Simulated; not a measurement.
# Al4K4F16As, a composed functional: a self-consistent calculation at fixed positions

Program: an electronic-structure code (development build), plane waves with its own PAW datasets. The cell is a crystal's, with a point defect. It was generated, and needn't be a real material.

## Input

Lengths are in Å, energies in eV and positions fractional. Keys for the starting density, mixing and convergence are left out.

```yaml
crystal:
  lattice:
    - [5.226217, 0.012125, -6.391935]
    - [0.001899, 5.27352, -0.008376]
    - [5.269258, -0.008327, 6.427189]
  atoms:
    - { symbol: Al, position: [0.998262, 0.994219, 0.006105] }
    - { symbol: Al, position: [0.494256, 0.992686, 0.489803] }
    - { symbol: Al, position: [0.244162, 0.510906, 0.253009] }
    - { symbol: Al, position: [0.750834, 0.502269, 0.75485] }
    - { symbol: K, position: [0.005327, 0.002457, 0.507109] }
    - { symbol: K, position: [0.499347, 0.997079, 0.996076] }
    - { symbol: K, position: [0.248456, 0.506186, 0.758047] }
    - { symbol: K, position: [0.753807, 0.492044, 0.248971] }
    - { symbol: F, position: [0.146148, 0.222078, 0.144289] }
    - { symbol: F, position: [0.640773, 0.223232, 0.644575] }
    - { symbol: F, position: [0.38814, 0.290247, 0.393786] }
    - { symbol: F, position: [0.889112, 0.276997, 0.903474] }
    - { symbol: F, position: [0.362269, 0.788709, 0.363513] }
    - { symbol: F, position: [0.860663, 0.779561, 0.864898] }
    - { symbol: F, position: [0.105426, 0.713113, 0.10271] }
    - { symbol: F, position: [0.611184, 0.713942, 0.611533] }
    - { symbol: F, position: [0.359697, 0.002775, 0.644626] }
    - { symbol: F, position: [0.858568, 0.004625, 0.144633] }
    - { symbol: F, position: [0.386795, 0.496488, 0.101779] }
    - { symbol: F, position: [0.89234, 0.502843, 0.61659] }
    - { symbol: F, position: [0.141918, 0.002358, 0.856506] }
    - { symbol: F, position: [0.64468, 0.992515, 0.351207] }
    - { symbol: F, position: [0.102173, 0.498105, 0.390396] }
    - { symbol: F, position: [0.607167, 0.498716, 0.88527] }
    - { symbol: As, position: [0.244346, 0.00582, 0.263984] }
kpoints:
  mp_grid: { grid: [3, 4, 3], shift: [0.5, 0.0, 0.0] }
magnetization:
  spin_polarized: false
scf:
  occupations: { method: fermi_dirac, width: 0.0877 }
  lower_state_search: "off"
hamiltonian:
  pseudopotentials: { kind: paw }
  xc: { exchange: r2scan, correlation: pbe }
basis:
  ecutwfc: 500
```

## Result

- Free energy: -26176.4958 eV per cell, -1047.0598 eV per atom (its zero depends on the PAW datasets)
- Energy extrapolated to zero smearing: -26176.4388 eV per cell
- Valence electrons: 175
- k-points at the start of the run: 19
- Spin: not polarised

Electrons near each atom are the smooth valence density's integral over a sphere (radii in Å: Al 1.40, K 1.40, F 0.96, As 1.40). The spheres may overlap, only waves up to 11 Å⁻¹ are summed, and the values aren't ionic charges.

| Atom | Electrons |
|---|---|
| Al 1 | 3.99 |
| Al 2 | 3.86 |
| Al 3 | 3.87 |
| Al 4 | 4.14 |
| K 5 | 7.84 |
| K 6 | 7.82 |
| K 7 | 7.79 |
| K 8 | 7.79 |
| F 9 | 7.06 |
| F 10 | 6.82 |
| F 11 | 6.86 |
| F 12 | 6.83 |
| F 13 | 7.11 |
| F 14 | 6.85 |
| F 15 | 6.87 |
| F 16 | 6.83 |
| F 17 | 6.78 |
| F 18 | 6.80 |
| F 19 | 6.77 |
| F 20 | 6.80 |
| F 21 | 6.77 |
| F 22 | 6.78 |
| F 23 | 6.79 |
| F 24 | 6.81 |
| As 25 | 16.86 |

Long-wave Fourier components of the smooth valence density, as the integral over the cell of the density times exp(-iG·r), in electrons:

| h k l | d, Å | Re | Im |
|---|---|---|---|
| 0 0 1 | 8.148 | 0.25 | -13.1 |
| 1 0 0 | 8.094 | 1.13 | -14.2 |
| 1 0 -1 | 6.409 | 32.3 | 2.75 |
| 0 1 0 | 5.274 | 12.6 | -0.70 |
| 1 0 1 | 5.248 | -12.4 | 0.06 |
| 0 1 -1 | 4.430 | -0.10 | 12.8 |
| 0 1 1 | 4.424 | -2.80 | -12.9 |
| 1 1 0 | 4.424 | -0.48 | -12.7 |
| 1 -1 0 | 4.413 | 0.64 | -12.7 |
| 1 1 -1 | 4.079 | 11.5 | 1.43 |
| 0 0 2 | 4.074 | -11.8 | 2.51 |
| 1 -1 -1 | 4.066 | 8.78 | 1.99 |
| 2 0 0 | 4.047 | -11.9 | -0.49 |
| 1 0 -2 | 3.967 | -2.46 | 10.7 |

This state isn't known to be the ground state.
